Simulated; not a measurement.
# Be5Au, r2SCAN: a self-consistent calculation at fixed positions

Program: an electronic-structure code (development build), plane waves with its own PAW datasets. The cell is strained, with displaced atoms. It was generated, and needn't be a real material.

## Input

Lengths are in Å, energies in eV and positions fractional. Keys for the starting density, mixing and convergence are left out.

```yaml
crystal:
  lattice:
    - [-0.022477, 2.958695, 2.990935]
    - [2.9789, 0.008343, 2.960114]
    - [2.974442, 2.923416, 0.012802]
  atoms:
    - { symbol: Be, position: [0.666275, 0.557121, 0.685873] }
    - { symbol: Be, position: [0.11986, 0.589371, 0.657328] }
    - { symbol: Be, position: [0.68833, 0.548047, 0.086072] }
    - { symbol: Be, position: [0.602969, 0.14676, 0.647294] }
    - { symbol: Au, position: [0.043483, 0.035511, 0.891086] }
    - { symbol: Be, position: [0.250251, 0.2973, 0.190234] }
kpoints:
  mp_grid: { grid: [5, 5, 5], shift: [0.5, 0.5, 0.0] }
magnetization:
  spin_polarized: false
scf:
  occupations: { method: fermi_dirac, width: 0.0215 }
  lower_state_search: "off"
hamiltonian:
  pseudopotentials: { kind: paw }
  xc: r2scan
basis:
  ecutwfc: 500
```

## Result

- Free energy: -13627.5314 eV per cell, -2271.2552 eV per atom (its zero depends on the PAW datasets)
- Energy extrapolated to zero smearing: -13627.5307 eV per cell
- Valence electrons: 29
- k-points at the start of the run: 63
- Spin: not polarised

Electrons near each atom are the smooth valence density's integral over a sphere (radii in Å: Be 1.31, Au 1.40). The spheres may overlap, only waves up to 11 Å⁻¹ are summed, and the values aren't ionic charges.

| Atom | Electrons |
|---|---|
| Be 1 | 3.32 |
| Be 2 | 3.03 |
| Be 3 | 2.90 |
| Be 4 | 2.82 |
| Au 5 | 18.56 |
| Be 6 | 2.24 |

Long-wave Fourier components of the smooth valence density, as its integral over the cell times exp(-iG·r), in electrons:

| h k l | d, Å | Re | Im |
|---|---|---|---|
| 1 0 0 | 3.457 | 11.7 | -2.78 |
| 1 1 1 | 3.423 | 11.7 | 1.71 |
| 0 1 0 | 3.409 | 10.4 | -3.33 |
| 0 0 1 | 3.402 | 9.73 | 9.29 |
| 0 1 1 | 2.988 | 9.59 | 4.90 |
| 1 1 0 | 2.969 | 9.60 | -5.36 |
| 1 0 1 | 2.937 | 9.79 | 4.50 |
| 1 0 -1 | 2.112 | 4.58 | -6.18 |
| 1 -1 0 | 2.104 | 7.69 | -0.59 |
| 2 1 1 | 2.103 | 7.73 | -0.58 |
| 1 2 1 | 2.100 | 7.72 | -0.10 |
| 1 1 2 | 2.085 | 5.01 | 5.72 |
| 0 1 -1 | 2.073 | 4.52 | -5.69 |
| 1 -1 -1 | 1.808 | 4.15 | -3.97 |

This state isn't known to be the ground state.
